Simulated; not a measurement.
# BCeRh3, r2SCAN +U: a self-consistent calculation at fixed positions

Program: an electronic-structure code (development build), plane waves with its own PAW datasets. The cell matches entry 1511033 of the Crystallography Open Database, at 0.986 times its volume per atom.

## Input

Lengths are in Å, energies in eV and positions fractional. Keys for the starting density, mixing and convergence are left out.

```yaml
crystal:
  lattice:
    - [4.19256223, 0.0, 0.0]
    - [0.0, 4.19256223, 0.0]
    - [0.0, 0.0, 4.19256223]
  atoms:
    - { symbol: B, position: [0.5, 0.5, 0.5] }
    - { symbol: Ce, position: [0.0, 0.0, 0.0], spin: 1.0 }
    - { symbol: Rh, position: [0.0, 0.5, 0.5], spin: 1.0 }
    - { symbol: Rh, position: [0.5, 0.0, 0.5], spin: 1.0 }
    - { symbol: Rh, position: [0.5, 0.5, 0.0], spin: 1.0 }
kpoints:
  mp_grid: { grid: [4, 4, 4], shift: [0.0, 0.0, 0.0] }
magnetization:
  spin_polarized: true
scf:
  occupations: { method: methfessel_paxton, width: 0.1357 }
hamiltonian:
  pseudopotentials: { kind: paw }
  xc: r2scan
  hubbard:
    projectors: atomic
    sites:
      - { species: Ce, l: f, u_eff: 7.23 }
      - { species: Rh, l: d, u_eff: 1.64 }
basis:
  ecutwfc: 500
```

## Result

- Free energy: -25992.5405 eV per cell, -5198.5081 eV per atom (its zero depends on the PAW datasets)
- Energy extrapolated to zero smearing: -25992.5418 eV per cell
- Valence electrons: 66
- k-points at the start of the run: 36 (the crystal's symmetry wasn't imposed)
- Spin: collinear
- Total spin moment of the cell: about 0.9 μB

Electrons near each atom are the smooth valence density's integral over a sphere (radii in Å: B 1.15, Ce 1.40, Rh 1.40). The spheres may overlap, only waves up to 11 Å⁻¹ are summed, and the values aren't ionic charges. The spin moments are the program's own, from other spheres that don't overlap.

| Atom | Electrons | Spin moment, μB |
|---|---|---|
| B 1 | 3.37 | 0.00 |
| Ce 2 | 9.46 | 0.99 |
| Rh 3 | 16.59 | -0.03 |
| Rh 4 | 16.59 | -0.04 |
| Rh 5 | 16.59 | -0.04 |

Long-wave Fourier components of the smooth valence density, as its integral over the cell times exp(-iG·r), in electrons:

| h k l | d, Å | Re | Im |
|---|---|---|---|
| 0 0 1 | 4.193 | -8.19 | 0.00 |
| 0 1 0 | 4.193 | -8.19 | 0.00 |
| 1 0 0 | 4.193 | -8.20 | 0.00 |
| 0 1 1 | 2.965 | -4.91 | 0.00 |
| 0 1 -1 | 2.965 | -4.91 | 0.00 |
| 1 0 1 | 2.965 | -4.90 | 0.00 |
| 1 0 -1 | 2.965 | -4.90 | 0.00 |
| 1 1 0 | 2.965 | -4.90 | 0.00 |
| 1 -1 0 | 2.965 | -4.90 | 0.00 |
| 1 1 1 | 2.421 | 28.0 | 0.00 |
| 1 1 -1 | 2.421 | 28.0 | 0.00 |
| 1 -1 1 | 2.421 | 28.0 | 0.00 |
| 1 -1 -1 | 2.421 | 28.0 | 0.00 |
| 0 0 2 | 2.096 | 23.9 | 0.00 |

This state isn't known to be the ground state. An open f shell has many self-consistent states, and a run often ends in a higher one.
